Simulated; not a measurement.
# PrSi2Ag2, PBE: a self-consistent calculation at fixed positions

Program: an electronic-structure code (development build), plane waves with its own PAW datasets. The cell is a known structure type with other elements put in, then strained and with its atoms displaced. It was generated, and needn't be a real material.

## Input

Lengths are in Å, energies in eV and positions fractional. Keys for the starting density, mixing and convergence are left out.

```yaml
crystal:
  lattice:
    - [0.063537, 4.096716, 0.200521]
    - [4.150011, 0.063537, 0.066822]
    - [2.017679, 1.812765, -5.195948]
  atoms:
    - { symbol: Pr, position: [0.011991, 0.062633, 0.039037] }
    - { symbol: Si, position: [0.318674, 0.314627, 0.293674] }
    - { symbol: Si, position: [0.621517, 0.631065, 0.777589] }
    - { symbol: Ag, position: [0.728272, 0.257864, 0.519162] }
    - { symbol: Ag, position: [0.232365, 0.707503, 0.551735] }
kpoints:
  mp_grid: { grid: [5, 5, 4], shift: [0.0, 0.0, 0.5] }
magnetization:
  spin_polarized: false
scf:
  occupations: { method: fermi_dirac }
  lower_state_search: "off"
hamiltonian:
  pseudopotentials: { kind: paw }
  xc: pbe
basis:
  ecutwfc: 420
```

## Result

- Free energy: -23387.0900 eV per cell, -4677.4180 eV per atom (its zero depends on the PAW datasets)
- Energy extrapolated to zero smearing: -23386.8829 eV per cell
- Valence electrons: 59
- k-points at the start of the run: 50
- Spin: not polarised

Electrons near each atom are the smooth valence density's integral over a sphere (radii in Å: Pr 1.40, Si 1.40, Ag 1.40). The spheres may overlap, only waves up to 11 Å⁻¹ are summed, and the values aren't ionic charges.

| Atom | Electrons |
|---|---|
| Pr 1 | 10.49 |
| Si 2 | 3.73 |
| Si 3 | 3.64 |
| Ag 4 | 18.53 |
| Ag 5 | 18.54 |

Long-wave Fourier components of the smooth valence density, as its integral over the cell times exp(-iG·r), in electrons:

| h k l | d, Å | Re | Im |
|---|---|---|---|
| 0 0 1 | 5.308 | -22.8 | 4.94 |
| 1 0 0 | 3.940 | 5.08 | -1.08 |
| 0 1 0 | 3.903 | 0.35 | -3.87 |
| 0 1 1 | 3.823 | 4.55 | -4.55 |
| 1 0 1 | 3.689 | 7.35 | -2.53 |
| 1 1 1 | 2.951 | -18.9 | -3.49 |
| 1 -1 0 | 2.868 | -17.2 | 1.29 |
| 1 0 -1 | 2.814 | 4.39 | 0.73 |
| 0 1 -1 | 2.733 | 11.8 | 1.78 |
| 1 1 0 | 2.687 | 25.8 | 2.92 |
| 0 0 2 | 2.654 | 22.8 | -11.1 |
| 0 1 2 | 2.652 | 4.70 | -4.11 |
| 1 -1 -1 | 2.575 | 25.2 | 7.55 |
| 1 0 2 | 2.552 | -0.26 | -0.94 |

This state isn't known to be the ground state.
